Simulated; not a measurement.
# Na2, r2SCAN: a self-consistent calculation at fixed positions

Program: an electronic-structure code (development build), plane waves with its own PAW datasets. The cell is strained, with displaced atoms. It was generated, and needn't be a real material.

## Input

Lengths are in Å, energies in eV and positions fractional. Keys for the starting density, mixing and convergence are left out.

```yaml
crystal:
  lattice:
    - [-3.967068, -0.149794, 4.201975]
    - [1.981554, -2.054298, 2.173904]
    - [2.050251, 2.041899, 2.092808]
  atoms:
    - { symbol: Na, position: [0.992379, 0.03161, 0.055924] }
    - { symbol: Na, position: [0.517222, 0.510576, 0.499868] }
kpoints:
  mp_grid: { grid: [3, 5, 5], shift: [0.5, 0.0, 0.5] }
magnetization:
  spin_polarized: false
scf:
  occupations: { method: methfessel_paxton, width: 0.0348 }
  lower_state_search: "off"
hamiltonian:
  pseudopotentials: { kind: paw }
  xc: r2scan
basis:
  ecutwfc: 500
```

## Result

- Free energy: -2977.1813 eV per cell, -1488.5906 eV per atom (its zero depends on the PAW datasets)
- Energy extrapolated to zero smearing: -2977.1813 eV per cell
- Valence electrons: 18
- k-points at the start of the run: 38
- Spin: not polarised

Electrons near each atom are the smooth valence density's integral over a sphere (radii in Å: Na 1.40). The spheres may overlap, only waves up to 11 Å⁻¹ are summed, and the values aren't ionic charges.

| Atom | Electrons |
|---|---|
| Na 1 | 8.22 |
| Na 2 | 8.22 |

Long-wave Fourier components of the smooth valence density, as its integral over the cell times exp(-iG·r), in electrons:

| h k l | d, Å | Re | Im |
|---|---|---|---|
| 1 0 0 | 5.764 | 0.04 | 1.26 |
| 0 1 0 | 3.358 | -0.12 | -0.90 |
| 0 0 1 | 3.352 | -0.42 | -2.35 |
| 1 1 0 | 3.001 | 13.1 | -2.14 |
| 0 1 1 | 2.930 | 12.1 | -3.86 |
| 1 0 -1 | 2.910 | 12.5 | 1.83 |
| 1 0 1 | 2.885 | 12.7 | -2.65 |
| 2 0 0 | 2.882 | 12.9 | -0.78 |
| 1 -1 0 | 2.812 | 12.7 | 1.31 |
| 1 1 1 | 2.674 | -0.69 | -1.95 |
| 1 -1 -1 | 2.554 | -1.07 | 3.75 |
| 2 1 0 | 2.273 | 0.20 | 1.03 |
| 2 0 -1 | 2.196 | -0.43 | 3.70 |
| 2 0 1 | 2.175 | -0.05 | -0.23 |

This state isn't known to be the ground state.
